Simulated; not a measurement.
# OZnB2Ho, r2SCAN: a self-consistent calculation at fixed positions

Program: an electronic-structure code (development build), plane waves with its own PAW datasets. The cell is a stack of two films. It was generated, and needn't be a real material.

## Input

Lengths are in Å, energies in eV and positions fractional. Keys for the starting density, mixing and convergence are left out.

```yaml
crystal:
  lattice:
    - [3.21601, 0.006723, -0.005894]
    - [0.007088, 3.369515, -0.004404]
    - [-0.010635, -0.007537, 5.751795]
  atoms:
    - { symbol: O, position: [0.967456, 0.978318, 0.163875] }
    - { symbol: Zn, position: [0.283317, 0.492816, 0.171088] }
    - { symbol: B, position: [0.201202, 0.679089, 0.496558] }
    - { symbol: B, position: [0.167408, 0.700585, 0.868715] }
    - { symbol: Ho, position: [0.703985, 0.198995, 0.670182] }
kpoints:
  mp_grid: { grid: [6, 5, 3], shift: [0.0, 0.5, 0.0] }
magnetization:
  spin_polarized: false
scf:
  occupations: { method: cold, width: 0.0136 }
hamiltonian:
  pseudopotentials: { kind: paw }
  xc: r2scan
basis:
  ecutwfc: 500
```

## Result

- Free energy: -15530.2955 eV per cell, -3106.0591 eV per atom (its zero depends on the PAW datasets)
- Energy extrapolated to zero smearing: -15530.2955 eV per cell
- Valence electrons: 45
- k-points at the start of the run: 46
- Spin: not polarised

Electrons near each atom are the smooth valence density's integral over a sphere (radii in Å: O 0.95, Zn 1.40, B 1.15, Ho 1.40). The spheres may overlap, only waves up to 11 Å⁻¹ are summed, and the values aren't ionic charges.

| Atom | Electrons |
|---|---|
| O 1 | 5.58 |
| Zn 2 | 11.97 |
| B 3 | 2.69 |
| B 4 | 2.72 |
| Ho 5 | 19.19 |

Long-wave Fourier components of the smooth valence density, as its integral over the cell times exp(-iG·r), in electrons:

| h k l | d, Å | Re | Im |
|---|---|---|---|
| 0 0 1 | 5.752 | -1.62 | 3.57 |
| 0 1 0 | 3.369 | -0.92 | -10.6 |
| 1 0 0 | 3.216 | -0.19 | 3.19 |
| 0 1 -1 | 2.911 | -13.8 | -1.10 |
| 0 1 1 | 2.904 | 6.87 | 12.7 |
| 0 0 2 | 2.876 | -12.4 | -20.5 |
| 1 0 -1 | 2.811 | 19.5 | -4.00 |
| 1 0 1 | 2.803 | -13.2 | -13.6 |
| 1 1 0 | 2.331 | 14.5 | 15.7 |
| 1 -1 0 | 2.322 | -6.94 | 7.73 |
| 0 1 -2 | 2.190 | 8.70 | 6.06 |
| 0 1 2 | 2.185 | -8.67 | 5.29 |
| 1 1 -1 | 2.164 | -3.46 | -3.11 |
| 1 1 1 | 2.157 | -0.59 | 4.86 |

This state isn't known to be the ground state.
